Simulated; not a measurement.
# Ni2TbP2, r2SCAN +U: a self-consistent calculation at fixed positions

Program: an electronic-structure code (development build), plane waves with its own PAW datasets. The cell is disordered. It was generated, and needn't be a real material.

## Input

Lengths are in Å, energies in eV and positions fractional. Keys for the starting density, mixing and convergence are left out.

```yaml
crystal:
  lattice:
    - [4.920382, 0.261245, 0.409188]
    - [-0.144614, 3.764482, -0.08606]
    - [0.331634, -0.14742, 3.848403]
  atoms:
    - { symbol: Ni, position: [0.565227, 0.837315, 0.573809] }
    - { symbol: Ni, position: [0.327605, 0.587, 0.144631] }
    - { symbol: Tb, position: [0.8558, 0.407591, 0.894693] }
    - { symbol: P, position: [0.113087, 0.086049, 0.310072] }
    - { symbol: P, position: [0.365652, 0.336602, 0.622031] }
kpoints:
  mp_grid: { grid: [4, 5, 5], shift: [0.0, 0.5, 0.0] }
magnetization:
  spin_polarized: false
scf:
  occupations: { method: fermi_dirac }
hamiltonian:
  pseudopotentials: { kind: paw }
  xc: r2scan
  hubbard:
    projectors: all-electron-ortho-atomic
    sites: [{ species: Ni, l: d, u: 5.58, j: 0.41 }]
basis:
  ecutwfc: 500
```

## Result

- Free energy: -23156.9298 eV per cell, -4631.3860 eV per atom (its zero depends on the PAW datasets)
- Energy extrapolated to zero smearing: -23156.8742 eV per cell
- Valence electrons: 65
- k-points at the start of the run: 51
- Spin: not polarised

Electrons near each atom are the smooth valence density's integral over a sphere (radii in Å: Ni 1.38, Tb 1.40, P 1.39). The spheres may overlap, only waves up to 11 Å⁻¹ are summed, and the values aren't ionic charges.

| Atom | Electrons |
|---|---|
| Ni 1 | 18.31 |
| Ni 2 | 18.71 |
| Tb 3 | 17.14 |
| P 4 | 5.22 |
| P 5 | 5.79 |

Eigenvalues of the Hubbard occupation matrices (for one spin):

- Ni 1 3d: 0.83 0.90 0.92 0.94 0.95
- Ni 2 3d: 0.87 0.89 0.91 0.93 0.94

Long-wave Fourier components of the smooth valence density, as the integral over the cell of the density times exp(-iG·r), in electrons:

| h k l | d, Å | Re | Im |
|---|---|---|---|
| 1 0 0 | 4.875 | -12.6 | -0.56 |
| 0 0 1 | 3.803 | 3.58 | 2.62 |
| 0 1 0 | 3.759 | -15.4 | 9.57 |
| 1 0 1 | 3.276 | -4.63 | -2.00 |
| 1 1 0 | 3.012 | -0.38 | -12.6 |
| 1 -1 0 | 2.943 | -10.2 | 23.0 |
| 1 0 -1 | 2.782 | 29.6 | -5.86 |
| 0 1 -1 | 2.768 | -24.4 | -14.0 |
| 0 1 1 | 2.588 | -15.3 | -4.15 |
| 1 -1 1 | 2.522 | -1.36 | -12.0 |
| 2 0 0 | 2.437 | -0.68 | 10.4 |
| 1 1 1 | 2.420 | 27.1 | -11.5 |
| 1 1 -1 | 2.306 | 2.11 | 15.5 |
| 2 0 1 | 2.228 | -7.61 | 26.9 |

This state isn't known to be the ground state. Spin polarisation was switched off, and a magnetic state may lie much lower.
